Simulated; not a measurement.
# Rb4Tl2As2, a composed functional: a self-consistent calculation at fixed positions

Program: an electronic-structure code (development build), plane waves with its own PAW datasets. The cell is a known structure type with other elements put in, at an estimated volume. It was generated, and needn't be a real material.

## Input

Lengths are in Å, energies in eV and positions fractional. Keys for the starting density, mixing and convergence are left out.

```yaml
crystal:
  lattice:
    - [5.314025, 4.200307, 0.0]
    - [5.314025, -4.200307, 0.0]
    - [0.0, 0.0, -6.385315]
  atoms:
    - { symbol: Rb, position: [0.6873, 0.9699, 0.753] }
    - { symbol: Rb, position: [0.3127, 0.0301, 0.253] }
    - { symbol: Rb, position: [0.9699, 0.6873, 0.247] }
    - { symbol: Rb, position: [0.0301, 0.3127, 0.747] }
    - { symbol: Tl, position: [0.4982, 0.4982, 0.0] }
    - { symbol: Tl, position: [0.5018, 0.5018, 0.5] }
    - { symbol: As, position: [0.2419, 0.7581, 0.75] }
    - { symbol: As, position: [0.7581, 0.2419, 0.25] }
kpoints:
  mp_grid: { grid: [3, 3, 3], shift: [0.5, 0.5, 0.5] }
magnetization:
  spin_polarized: false
scf:
  occupations: { method: fermi_dirac, width: 0.0106 }
  lower_state_search: "off"
hamiltonian:
  pseudopotentials: { kind: paw }
  xc:
    exchange: { pbe: { weight: 1.0, kappa: 0.738, mu: 0.1769 } }
    correlation: pbesol
basis:
  ecutwfc: 420
```

## Result

- Free energy: -45449.7335 eV per cell, -5681.2167 eV per atom (its zero depends on the PAW datasets)
- Energy extrapolated to zero smearing: -45449.7310 eV per cell
- Valence electrons: 92
- k-points at the start of the run: 8
- Spin: not polarised

Electrons near each atom are the smooth valence density's integral over a sphere (radii in Å: Rb 1.40, Tl 1.40, As 1.40). The spheres may overlap, only waves up to 11 Å⁻¹ are summed, and the values aren't ionic charges.

| Atom | Electrons |
|---|---|
| Rb 1 | 7.47 |
| Rb 2 | 7.47 |
| Rb 3 | 7.47 |
| Rb 4 | 7.47 |
| Tl 5 | 11.38 |
| Tl 6 | 11.38 |
| As 7 | 13.95 |
| As 8 | 13.95 |

Long-wave Fourier components of the smooth valence density, as its integral over the cell times exp(-iG·r), in electrons:

| h k l | d, Å | Re | Im |
|---|---|---|---|
| 0 1 0 | 6.590 | -12.2 | 0.00 |
| 1 0 0 | 6.590 | -12.2 | 0.00 |
| 1 1 0 | 5.314 | 32.6 | 0.00 |
| 0 1 1 | 4.586 | -16.0 | 0.03 |
| 0 1 -1 | 4.586 | 16.0 | 0.03 |
| 1 0 1 | 4.586 | 16.0 | 0.03 |
| 1 0 -1 | 4.586 | -16.0 | 0.03 |
| 1 -1 0 | 4.200 | -10.5 | 0.00 |
| 1 1 1 | 4.085 | 0.00 | 0.79 |
| 1 1 -1 | 4.085 | 0.00 | 0.79 |
| 1 -1 1 | 3.509 | -17.0 | 0.00 |
| 1 -1 -1 | 3.509 | 17.0 | 0.00 |
| 0 2 0 | 3.295 | -3.90 | 0.00 |
| 2 0 0 | 3.295 | -3.90 | 0.00 |

This state isn't known to be the ground state.
